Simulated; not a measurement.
# NSSeCl6Sb, PBE: a self-consistent calculation at fixed positions

Program: an electronic-structure code (development build), plane waves with its own PAW datasets. The cell is a crystal's, with a point defect. It was generated, and needn't be a real material.

## Input

Lengths are in Å, energies in eV and positions fractional. Keys for the starting density, mixing and convergence are left out.

```yaml
crystal:
  lattice:
    - [0.010306, -0.024124, 7.119519]
    - [4.739932, -4.221598, 3.580145]
    - [4.614848, 4.087782, -3.56659]
  atoms:
    - { symbol: "N", position: [0.998378, 0.498845, 0.49872] }
    - { symbol: S, position: [0.177532, 0.320205, 0.676309] }
    - { symbol: Se, position: [0.804464, 0.69377, 0.309152] }
    - { symbol: Cl, position: [0.294361, 0.702047, 0.297182] }
    - { symbol: Cl, position: [0.694955, 0.310192, 0.704829] }
    - { symbol: Sb, position: [0.99689, 0.997168, 0.000885] }
    - { symbol: Cl, position: [0.240307, 0.179279, 0.181129] }
    - { symbol: Cl, position: [0.239599, 0.817312, 0.821218] }
    - { symbol: Cl, position: [0.755885, 0.175005, 0.177888] }
    - { symbol: Cl, position: [0.757684, 0.821947, 0.826105] }
kpoints:
  mp_grid: { grid: [4, 3, 3], shift: [0.0, 0.0, 0.0] }
magnetization:
  spin_polarized: false
scf:
  occupations: { method: fermi_dirac }
  lower_state_search: "off"
hamiltonian:
  pseudopotentials: { kind: paw }
  xc: pbe
basis:
  ecutwfc: 420
```

## Result

- Free energy: -19719.3480 eV per cell, -1971.9348 eV per atom (its zero depends on the PAW datasets)
- Energy extrapolated to zero smearing: -19719.3474 eV per cell
- Valence electrons: 84
- k-points at the start of the run: 19
- Spin: not polarised

Electrons near each atom are the smooth valence density's integral over a sphere (radii in Å: N 1.02, S 1.32, Se 1.40, Cl 1.28, Sb 1.40). The spheres may overlap, only waves up to 11 Å⁻¹ are summed, and the values aren't ionic charges.

| Atom | Electrons |
|---|---|
| N 1 | 5.44 |
| S 2 | 5.92 |
| Se 3 | 15.52 |
| Cl 4 | 6.17 |
| Cl 5 | 6.14 |
| Sb 6 | 13.11 |
| Cl 7 | 6.18 |
| Cl 8 | 6.19 |
| Cl 9 | 6.20 |
| Cl 10 | 6.21 |

Long-wave Fourier components of the smooth valence density, as its integral over the cell times exp(-iG·r), in electrons:

| h k l | d, Å | Re | Im |
|---|---|---|---|
| 0 1 0 | 6.289 | 7.60 | 9.46 |
| 0 0 1 | 6.116 | 7.86 | -9.16 |
| 1 1 0 | 5.672 | 1.54 | 0.49 |
| 1 0 -1 | 5.657 | 1.52 | 0.57 |
| 1 1 -1 | 5.417 | 21.2 | -8.18 |
| 1 0 0 | 5.381 | 20.8 | 9.13 |
| 0 1 1 | 4.676 | 30.1 | -0.43 |
| 0 1 -1 | 4.141 | 14.3 | -4.58 |
| 1 2 0 | 3.576 | 15.3 | -7.01 |
| 2 1 -1 | 3.560 | 19.7 | 0.79 |
| 1 -1 -1 | 3.558 | 15.0 | 8.49 |
| 1 0 -2 | 3.504 | 16.6 | -7.59 |
| 1 1 1 | 3.502 | 16.1 | 9.06 |
| 1 2 -1 | 3.381 | 10.0 | 6.51 |

This state isn't known to be the ground state.
